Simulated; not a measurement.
# AsTl, PBE: a self-consistent calculation at fixed positions

Program: an electronic-structure code (development build), plane waves with its own PAW datasets. The cell is a known structure type with other elements put in, then strained and with its atoms displaced. It was generated, and needn't be a real material.

## Input

Lengths are in Å, energies in eV and positions fractional. Keys for the starting density, mixing and convergence are left out.

```yaml
crystal:
  lattice:
    - [0.01842, 3.084913, 3.054184]
    - [3.038488, 0.039411, 3.033192]
    - [3.074002, 3.099435, 0.003898]
  atoms:
    - { symbol: As, position: [0.312482, 0.329052, 0.139906] }
    - { symbol: Tl, position: [0.053658, 0.981143, 0.998706] }
kpoints:
  mp_grid: { grid: [5, 5, 5], shift: [0.0, 0.5, 0.0] }
magnetization:
  spin_polarized: false
scf:
  occupations: { method: fermi_dirac }
  lower_state_search: "off"
hamiltonian:
  pseudopotentials: { kind: paw }
  xc: pbe
basis:
  ecutwfc: 420
```

## Result

- Free energy: -16299.1362 eV per cell, -8149.5681 eV per atom (its zero depends on the PAW datasets)
- Energy extrapolated to zero smearing: -16299.1315 eV per cell
- Valence electrons: 28
- k-points at the start of the run: 63
- Spin: not polarised

Electrons near each atom are the smooth valence density's integral over a sphere (radii in Å: As 1.40, Tl 1.40). The spheres may overlap, only waves up to 11 Å⁻¹ are summed, and the values aren't ionic charges.

| Atom | Electrons |
|---|---|
| As 1 | 14.26 |
| Tl 2 | 11.50 |

Long-wave Fourier components of the smooth valence density, as its integral over the cell times exp(-iG·r), in electrons:

| h k l | d, Å | Re | Im |
|---|---|---|---|
| 1 1 1 | 3.550 | 10.1 | 9.25 |
| 0 0 1 | 3.544 | 15.1 | -8.46 |
| 1 0 0 | 3.521 | 3.33 | -12.9 |
| 0 1 0 | 3.489 | 2.62 | -8.83 |
| 1 0 1 | 3.072 | -3.09 | -5.29 |
| 0 1 1 | 3.047 | -3.03 | -1.08 |
| 1 1 0 | 3.042 | 0.42 | 6.37 |
| 1 1 2 | 2.183 | 11.2 | 2.74 |
| 2 1 1 | 2.170 | 10.2 | -6.59 |
| 1 0 -1 | 2.159 | 7.75 | -8.24 |
| 0 1 -1 | 2.153 | 7.23 | -6.57 |
| 1 2 1 | 2.146 | 10.2 | -5.26 |
| 1 -1 0 | 2.144 | 11.5 | -1.13 |
| 2 1 2 | 1.862 | 3.46 | -8.26 |

This state isn't known to be the ground state.
